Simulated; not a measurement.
# Rb2Br6W, r2SCAN: a self-consistent calculation at fixed positions

Program: an electronic-structure code (development build), plane waves with its own PAW datasets. The cell is strained, with displaced atoms. It was generated, and needn't be a real material.

## Input

Lengths are in Å, energies in eV and positions fractional. Keys for the starting density, mixing and convergence are left out.

```yaml
crystal:
  lattice:
    - [-0.033175, 5.295241, 5.263561]
    - [5.076962, 0.025089, 5.205298]
    - [5.066863, 5.226879, 0.035187]
  atoms:
    - { symbol: Rb, position: [0.255192, 0.248315, 0.286876] }
    - { symbol: Rb, position: [0.74949, 0.750427, 0.729124] }
    - { symbol: Br, position: [0.78259, 0.241373, 0.253434] }
    - { symbol: Br, position: [0.243625, 0.747075, 0.244856] }
    - { symbol: Br, position: [0.267893, 0.743245, 0.729933] }
    - { symbol: Br, position: [0.751582, 0.240575, 0.752539] }
    - { symbol: Br, position: [0.229128, 0.264122, 0.74312] }
    - { symbol: Br, position: [0.754382, 0.785974, 0.235788] }
    - { symbol: W, position: [0.976652, 0.022889, 0.976003] }
kpoints:
  mp_grid: { grid: [3, 3, 3], shift: [0.5, 0.5, 0.5] }
magnetization:
  spin_polarized: false
scf:
  occupations: { method: gaussian, width: 0.0207 }
  lower_state_search: "off"
hamiltonian:
  pseudopotentials: { kind: paw }
  xc: r2scan
basis:
  ecutwfc: 500
```

## Result

- Free energy: -33720.3385 eV per cell, -3746.7043 eV per atom (its zero depends on the PAW datasets)
- Energy extrapolated to zero smearing: -33720.3371 eV per cell
- Valence electrons: 74
- k-points at the start of the run: 14
- Spin: not polarised

Electrons near each atom are the smooth valence density's integral over a sphere (radii in Å: Rb 1.40, Br 1.40, W 1.40). The spheres may overlap, only waves up to 11 Å⁻¹ are summed, and the values aren't ionic charges.

| Atom | Electrons |
|---|---|
| Rb 1 | 7.45 |
| Rb 2 | 7.45 |
| Br 3 | 6.13 |
| Br 4 | 6.10 |
| Br 5 | 6.09 |
| Br 6 | 6.22 |
| Br 7 | 6.14 |
| Br 8 | 6.21 |
| W 9 | 12.28 |

Long-wave Fourier components of the smooth valence density, as its integral over the cell times exp(-iG·r), in electrons:

| h k l | d, Å | Re | Im |
|---|---|---|---|
| 1 0 0 | 6.046 | 12.9 | 1.45 |
| 1 1 1 | 5.994 | 14.6 | 1.47 |
| 0 1 0 | 5.958 | 12.5 | -1.64 |
| 0 0 1 | 5.942 | 8.52 | 1.74 |
| 1 0 1 | 5.248 | 7.83 | 3.98 |
| 1 1 0 | 5.216 | 8.27 | 0.67 |
| 0 1 1 | 5.088 | 8.22 | -0.82 |
| 2 1 1 | 3.733 | 10.6 | -0.49 |
| 1 -1 0 | 3.668 | 10.8 | 5.76 |
| 0 1 -1 | 3.667 | 10.8 | -0.56 |
| 1 0 -1 | 3.650 | 11.2 | 2.13 |
| 1 1 2 | 3.638 | 10.1 | 1.31 |
| 1 2 1 | 3.634 | 11.3 | 1.84 |
| 2 0 1 | 3.178 | 10.2 | 3.12 |

This state isn't known to be the ground state.
